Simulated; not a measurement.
# AgO2In, a composed functional: a self-consistent calculation at fixed positions

Program: an electronic-structure code (development build), plane waves with its own PAW datasets. The cell matches entry 1509397 of the Crystallography Open Database, at 0.985 times its volume per atom.

## Input

Lengths are in Å, energies in eV and positions fractional. Keys for the starting density, mixing and convergence are left out.

```yaml
crystal:
  lattice:
    - [1.629986, 2.823217, 0.0]
    - [-1.629986, 2.823217, 0.0]
    - [0.0, -1.882145, 6.260315]
  atoms:
    - { symbol: Ag, position: [0.0, 0.0, 0.0] }
    - { symbol: O, position: [0.11, 0.11, 0.33] }
    - { symbol: O, position: [0.89, 0.89, 0.67] }
    - { symbol: In, position: [0.5, 0.5, 0.5] }
kpoints:
  mp_grid: { grid: [6, 6, 3], shift: [0.0, 0.0, 0.0] }
magnetization:
  spin_polarized: false
scf:
  occupations: { method: fermi_dirac }
  lower_state_search: "off"
hamiltonian:
  pseudopotentials: { kind: paw }
  xc: { exchange: { rpbe: 0.57, rpw86: 0.43 }, correlation: pbe }
basis:
  ecutwfc: 420
```

## Result

- Free energy: -14379.1579 eV per cell, -3594.7895 eV per atom (its zero depends on the PAW datasets)
- Energy extrapolated to zero smearing: -14379.1562 eV per cell
- Valence electrons: 44
- k-points at the start of the run: 34
- Spin: not polarised

Electrons near each atom are the smooth valence density's integral over a sphere (radii in Å: Ag 1.40, O 0.95, In 1.40). The spheres may overlap, only waves up to 11 Å⁻¹ are summed, and the values aren't ionic charges.

| Atom | Electrons |
|---|---|
| Ag 1 | 18.12 |
| O 2 | 5.72 |
| O 3 | 5.72 |
| In 4 | 11.73 |

Long-wave Fourier components of the smooth valence density, as its integral over the cell times exp(-iG·r), in electrons:

| h k l | d, Å | Re | Im |
|---|---|---|---|
| 0 0 1 | 6.260 | 0.54 | 0.00 |
| 0 0 2 | 3.130 | 15.9 | 0.00 |
| 1 1 -1 | 2.792 | 11.5 | 0.00 |
| 0 1 0 | 2.792 | 11.5 | 0.00 |
| 1 0 0 | 2.792 | 11.5 | 0.00 |
| 1 1 0 | 2.704 | 20.0 | 0.00 |
| 0 1 -1 | 2.704 | 20.0 | 0.00 |
| 1 0 -1 | 2.704 | 20.0 | 0.00 |
| 1 1 -2 | 2.420 | 9.60 | 0.00 |
| 0 1 1 | 2.420 | 9.60 | 0.00 |
| 1 0 1 | 2.420 | 9.60 | 0.00 |
| 1 1 1 | 2.257 | -2.63 | 0.00 |
| 0 1 -2 | 2.257 | -2.63 | 0.00 |
| 1 0 -2 | 2.257 | -2.63 | 0.00 |

This state isn't known to be the ground state.
